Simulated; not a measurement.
# CuLi2O2, r2SCAN0: a self-consistent calculation at fixed positions

Program: an electronic-structure code (development build), plane waves with its own PAW datasets. The cell is a known structure type with other elements put in, at an estimated volume. It was generated, and needn't be a real material.

## Input

Lengths are in Å, energies in eV and positions fractional. Keys for the starting density, mixing and convergence are left out.

```yaml
crystal:
  lattice:
    - [0.0, 2.9598, 0.0]
    - [3.720892, 0.0, 0.0]
    - [1.860446, 1.4799, -4.653105]
  atoms:
    - { symbol: Cu, position: [0.0, 0.0, 0.0], spin: 1.0 }
    - { symbol: Li, position: [0.265, 0.265, 0.47] }
    - { symbol: Li, position: [0.735, 0.735, 0.53] }
    - { symbol: O, position: [0.643, 0.143, 0.714] }
    - { symbol: O, position: [0.357, 0.857, 0.286] }
kpoints:
  mp_grid: { grid: [4, 3, 2], shift: [0, 0, 0] }
magnetization:
  spin_polarized: true
scf:
  occupations: { method: methfessel_paxton, width: 0.0888 }
hamiltonian:
  pseudopotentials: { kind: paw }
  xc: r2scan0
basis:
  ecutwfc: 500
```

## Result

The hybrid ran on the mesh above. Its free energy and density were then corrected to a 6×5×4 mesh, by adding the change that an r2SCAN run showed between the two meshes.

- Free energy: -8178.3004 eV per cell, -1635.6601 eV per atom (its zero depends on the PAW datasets)
- Valence electrons: 37
- k-points at the start of the run: 14
- Spin: collinear
- Total spin moment of the cell: about 1.0 μB

Electrons near each atom are the smooth valence density's integral over a sphere (radii in Å: Cu 1.40, Li 1.40, O 0.95). The spheres may overlap, only waves up to 11 Å⁻¹ are summed, and the values aren't ionic charges. The spin moments are the program's own, from other spheres that don't overlap.

| Atom | Electrons | Spin moment, μB |
|---|---|---|
| Cu 1 | 18.81 | 0.75 |
| Li 2 | 3.99 | 0.00 |
| Li 3 | 3.99 | 0.00 |
| O 4 | 5.76 | 0.14 |
| O 5 | 5.76 | 0.14 |

Long-wave Fourier components of the smooth valence density, as its integral over the cell times exp(-iG·r), in electrons:

| h k l | d, Å | Re | Im |
|---|---|---|---|
| 0 0 1 | 4.653 | 9.55 | 0.00 |
| 0 1 0 | 3.455 | 21.1 | 0.00 |
| 0 1 1 | 3.455 | 21.1 | 0.00 |
| 1 0 0 | 2.821 | 8.19 | 0.00 |
| 1 0 1 | 2.821 | 8.19 | 0.00 |
| 0 1 2 | 2.383 | 6.89 | 0.00 |
| 0 1 -1 | 2.383 | 6.89 | 0.00 |
| 0 0 2 | 2.327 | 9.16 | 0.00 |
| 1 1 1 | 2.316 | 8.61 | 0.00 |
| 1 -1 0 | 2.316 | 8.61 | 0.00 |
| 1 0 -1 | 2.141 | 19.0 | 0.00 |
| 1 0 2 | 2.141 | 19.0 | 0.00 |
| 1 1 0 | 2.074 | 10.2 | 0.00 |
| 1 1 2 | 2.074 | 10.2 | 0.00 |

This state isn't known to be the ground state.
